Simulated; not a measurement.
# LaS2, a composed functional: a self-consistent calculation at fixed positions

Program: an electronic-structure code (development build), plane waves with its own PAW datasets. The system is an isolated atom, molecule or cluster in a periodic box.

## Input

Lengths are in Å, energies in eV and positions fractional. Keys for the starting density, mixing and convergence are left out.

```yaml
crystal:
  lattice:
    - [14.001662, 0.0, 0.0]
    - [0.0, 14.001662, 0.0]
    - [0.0, 0.0, 14.001662]
  atoms:
    - { symbol: La, position: [0.5, 0.5, 0.5], spin: -0.93 }
    - { symbol: S, position: [0.666423815, 0.5, 0.61545328] }
    - { symbol: S, position: [0.333576185, 0.5, 0.61545328] }
kpoints:
  mp_grid: { grid: [1, 1, 1], shift: [0.0, 0.0, 0.0] }
magnetization:
  spin_polarized: true
scf:
  occupations: { method: fermi_dirac, width: 0.0151 }
  lower_state_search: "off"
hamiltonian:
  pseudopotentials: { kind: paw }
  xc: { exchange: r2scan, correlation: pbesol }
basis:
  ecutwfc: 500
```

## Result

- Free energy: -8090.9421 eV per cell, -2696.9807 eV per atom (its zero depends on the PAW datasets)
- Valence electrons: 23
- Spin: collinear
- Total spin moment of the cell: about -1.0 μB

Electrons near each atom are the smooth valence density's integral over a sphere (radii in Å: La 1.40, S 1.32). The spheres may overlap, only waves up to 11 Å⁻¹ are summed, and the values aren't ionic charges. The spin moments are the program's own, from other spheres that don't overlap.

| Atom | Electrons | Spin moment, μB |
|---|---|---|
| La 1 | 8.12 | 0.06 |
| S 2 | 5.06 | -0.43 |
| S 3 | 5.06 | -0.43 |

Long-wave Fourier components of the smooth valence density, as its integral over the cell times exp(-iG·r), in electrons:

| h k l | d, Å | Re | Im |
|---|---|---|---|
| 0 0 1 | 14.002 | -18.9 | 8.47 |
| 0 1 0 | 14.002 | -22.0 | 0.00 |
| 1 0 0 | 14.002 | -15.7 | 0.00 |
| 0 1 1 | 9.901 | 18.1 | -8.07 |
| 0 1 -1 | 9.901 | 18.1 | 8.07 |
| 1 0 1 | 9.901 | 13.6 | -4.17 |
| 1 0 -1 | 9.901 | 13.6 | 4.17 |
| 1 1 0 | 9.901 | 15.1 | 0.00 |
| 1 -1 0 | 9.901 | 15.1 | 0.00 |
| 1 1 1 | 8.084 | -13.0 | 3.97 |
| 1 1 -1 | 8.084 | -13.0 | -3.97 |
| 1 -1 1 | 8.084 | -13.0 | 3.97 |
| 1 -1 -1 | 8.084 | -13.0 | -3.97 |
| 0 0 2 | 7.001 | 9.75 | -11.2 |

This state isn't known to be the ground state.
